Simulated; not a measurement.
# Si2Zr2Se2, PBEsol with spin-orbit coupling: a self-consistent calculation at fixed positions

Program: an electronic-structure code (development build), plane waves with its own PAW datasets. The cell is a known structure type with other elements put in, at an estimated volume. It was generated, and needn't be a real material.

## Input

Lengths are in Å, energies in eV and positions fractional. Keys for the starting density, mixing and convergence are left out.

```yaml
crystal:
  lattice:
    - [3.524509, 0.0, 0.0]
    - [0.0, 3.524509, 0.0]
    - [0.0, 0.0, 9.131249]
  atoms:
    - { symbol: Si, position: [0.0, 0.0, 0.0] }
    - { symbol: Si, position: [0.5, 0.5, 0.0] }
    - { symbol: Zr, position: [0.0, 0.5, 0.23] }
    - { symbol: Zr, position: [0.5, 0.0, 0.77] }
    - { symbol: Se, position: [0.0, 0.5, 0.64] }
    - { symbol: Se, position: [0.5, 0.0, 0.36] }
kpoints:
  mp_grid: { grid: [5, 5, 2], shift: [0.5, 0.5, 0.5] }
magnetization:
  noncollinear: true
  spin_orbit: true
scf:
  occupations: { method: fermi_dirac }
hamiltonian:
  pseudopotentials: { kind: paw_fr }
  xc: pbesol
basis:
  ecutwfc: 420
```

## Result

- Free energy: -20357.5679 eV per cell, -3392.9280 eV per atom (its zero depends on the PAW datasets)
- Energy extrapolated to zero smearing: -20357.5558 eV per cell
- Valence electrons: 64
- k-points at the start of the run: 6
- Spin: spinor wavefunctions, with every site's spin moment under 0.01 μB

Electrons near each atom are the smooth valence density's integral over a sphere (radii in Å: Si 1.40, Zr 1.40, Se 1.40). The spheres may overlap, only waves up to 11 Å⁻¹ are summed, and the values aren't ionic charges.

| Atom | Electrons |
|---|---|
| Si 1 | 3.73 |
| Si 2 | 3.73 |
| Zr 3 | 10.13 |
| Zr 4 | 10.13 |
| Se 5 | 15.11 |
| Se 6 | 15.11 |

Long-wave Fourier components of the smooth valence density, as its integral over the cell times exp(-iG·r), in electrons:

| h k l | d, Å | Re | Im |
|---|---|---|---|
| 0 0 1 | 9.131 | -9.67 | 0.00 |
| 0 0 2 | 4.566 | -16.9 | 0.00 |
| 0 1 1 | 3.288 | 0.00 | -4.85 |
| 0 1 -1 | 3.288 | 0.00 | 4.85 |
| 1 0 1 | 3.288 | 0.00 | 4.85 |
| 1 0 -1 | 3.288 | 0.00 | -4.85 |
| 0 0 3 | 3.044 | 16.8 | 0.00 |
| 0 1 2 | 2.790 | 0.00 | 23.2 |
| 0 1 -2 | 2.790 | 0.00 | -23.2 |
| 1 0 2 | 2.790 | 0.00 | -23.2 |
| 1 0 -2 | 2.790 | 0.00 | 23.2 |
| 1 1 0 | 2.492 | -27.0 | 0.00 |
| 1 -1 0 | 2.492 | -27.0 | 0.00 |
| 1 1 1 | 2.404 | 11.5 | 0.00 |

This state isn't known to be the ground state.
